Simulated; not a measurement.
# Dy2H6O6, PBE: a self-consistent calculation at fixed positions

Program: an electronic-structure code (development build), plane waves with its own PAW datasets. The cell matches entry 4031385 of the Crystallography Open Database, at 1.012 times its volume per atom.

## Input

Lengths are in Å, energies in eV and positions fractional. Keys for the starting density, mixing and convergence are left out.

```yaml
crystal:
  lattice:
    - [6.311244, 0.0, 0.0]
    - [-3.155622, 5.465702, 0.0]
    - [0.0, 0.0, 3.591365]
  atoms:
    - { symbol: Dy, position: [0.33333, 0.66667, 0.25] }
    - { symbol: Dy, position: [0.66666, 0.33333, 0.75] }
    - { symbol: H, position: [0.29, 0.15, 0.25] }
    - { symbol: H, position: [0.14, 0.29, 0.75] }
    - { symbol: H, position: [0.85, 0.14, 0.25] }
    - { symbol: H, position: [0.71, 0.85, 0.75] }
    - { symbol: H, position: [0.86, 0.71, 0.25] }
    - { symbol: H, position: [0.15, 0.86, 0.75] }
    - { symbol: O, position: [0.3947, 0.3109, 0.25] }
    - { symbol: O, position: [0.0838, 0.3947, 0.75] }
    - { symbol: O, position: [0.6891, 0.0838, 0.25] }
    - { symbol: O, position: [0.6053, 0.6891, 0.75] }
    - { symbol: O, position: [0.9162, 0.6053, 0.25] }
    - { symbol: O, position: [0.3109, 0.9162, 0.75] }
kpoints:
  mp_grid: { grid: [4, 4, 5], shift: [0.0, 0.0, 0.5] }
magnetization:
  spin_polarized: false
scf:
  occupations: { method: fermi_dirac }
  lower_state_search: "off"
hamiltonian:
  pseudopotentials: { kind: paw }
  xc: pbe
basis:
  ecutwfc: 420
```

## Result

- Free energy: -24711.9457 eV per cell, -1765.1390 eV per atom (its zero depends on the PAW datasets)
- Energy extrapolated to zero smearing: -24711.1544 eV per cell
- Valence electrons: 82
- k-points at the start of the run: 12
- Spin: not polarised

Electrons near each atom are the smooth valence density's integral over a sphere (radii in Å: Dy 1.40, H 0.66, O 0.95). The spheres may overlap, only waves up to 11 Å⁻¹ are summed, and the values aren't ionic charges.

| Atom | Electrons |
|---|---|
| Dy 1 | 17.77 |
| Dy 2 | 17.77 |
| H 3 | 1.28 |
| H 4 | 1.28 |
| H 5 | 1.28 |
| H 6 | 1.28 |
| H 7 | 1.28 |
| H 8 | 1.28 |
| O 9 | 5.92 |
| O 10 | 5.92 |
| O 11 | 5.92 |
| O 12 | 5.92 |
| O 13 | 5.92 |
| O 14 | 5.92 |

Long-wave Fourier components of the smooth valence density, as its integral over the cell times exp(-iG·r), in electrons:

| h k l | d, Å | Re | Im |
|---|---|---|---|
| 0 1 0 | 5.466 | -18.7 | 0.00 |
| 1 0 0 | 5.466 | -18.7 | 0.00 |
| 1 -1 0 | 5.466 | -18.7 | 0.00 |
| 2 -1 0 | 3.156 | 14.6 | 0.00 |
| 1 1 0 | 3.156 | 14.6 | 0.00 |
| 1 -2 0 | 3.156 | 14.6 | 0.00 |
| 0 1 1 | 3.001 | 13.7 | 0.00 |
| 0 1 -1 | 3.001 | -13.7 | 0.00 |
| 1 0 1 | 3.001 | -13.7 | 0.00 |
| 1 0 -1 | 3.001 | 13.7 | 0.00 |
| 1 -1 1 | 3.001 | 13.7 | 0.00 |
| 1 -1 -1 | 3.001 | -13.7 | 0.00 |
| 0 2 0 | 2.733 | -13.1 | 0.00 |
| 2 0 0 | 2.733 | -13.1 | 0.00 |

This state isn't known to be the ground state.
